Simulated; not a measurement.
# CoMo, r2SCAN0: a self-consistent calculation at fixed positions

Program: an electronic-structure code (development build), plane waves with its own PAW datasets. The cell is a known structure type with other elements put in, then strained and with its atoms displaced. It was generated, and needn't be a real material.

## Input

Lengths are in Å, energies in eV and positions fractional. Keys for the starting density, mixing and convergence are left out.

```yaml
crystal:
  lattice:
    - [-0.012655, 2.160052, 2.169144]
    - [2.148652, -0.012643, 2.169132]
    - [2.160183, 2.171571, -0.024175]
  atoms:
    - { symbol: Co, position: [0.48419, 0.519441, 0.521014] }
    - { symbol: Mo, position: [0.985949, 0.00352, 0.020862] }
kpoints:
  mp_grid: { grid: [4, 4, 4], shift: [0, 0, 0] }
magnetization:
  spin_polarized: false
scf:
  occupations: { method: fermi_dirac }
hamiltonian:
  pseudopotentials: { kind: paw }
  xc: r2scan0
basis:
  ecutwfc: 500
```

## Result

The hybrid ran on the mesh above. Its free energy and density were then corrected to a 7×7×7 mesh, by adding the change that an r2SCAN run showed between the two meshes.

- Free energy: -10090.0169 eV per cell, -5045.0085 eV per atom (its zero depends on the PAW datasets)
- Valence electrons: 31
- k-points at the start of the run: 36
- Spin: not polarised

Electrons near each atom are the smooth valence density's integral over a sphere (radii in Å: Co 1.39, Mo 1.40). The spheres may overlap, only waves up to 11 Å⁻¹ are summed, and the values aren't ionic charges.

| Atom | Electrons |
|---|---|
| Co 1 | 19.08 |
| Mo 2 | 14.16 |

Long-wave Fourier components of the smooth valence density, as its integral over the cell times exp(-iG·r), in electrons:

| h k l | d, Å | Re | Im |
|---|---|---|---|
| 0 0 1 | 2.525 | -5.18 | 0.69 |
| 1 0 0 | 2.508 | -5.19 | -0.59 |
| 0 1 0 | 2.507 | -5.15 | 1.27 |
| 1 1 1 | 2.488 | -5.11 | 1.37 |
| 1 1 0 | 2.181 | 15.4 | 0.09 |
| 1 0 1 | 2.172 | 15.3 | -0.55 |
| 0 1 1 | 2.161 | 14.8 | -3.35 |
| 0 1 -1 | 1.548 | 9.74 | 0.33 |
| 1 0 -1 | 1.544 | 9.46 | 2.20 |
| 1 -1 0 | 1.532 | 9.39 | 1.85 |
| 1 1 2 | 1.531 | 9.24 | -2.51 |
| 2 1 1 | 1.531 | 9.56 | -0.35 |
| 1 2 1 | 1.526 | 9.25 | -2.18 |
| 1 1 -1 | 1.322 | -4.51 | -0.38 |

This state isn't known to be the ground state.
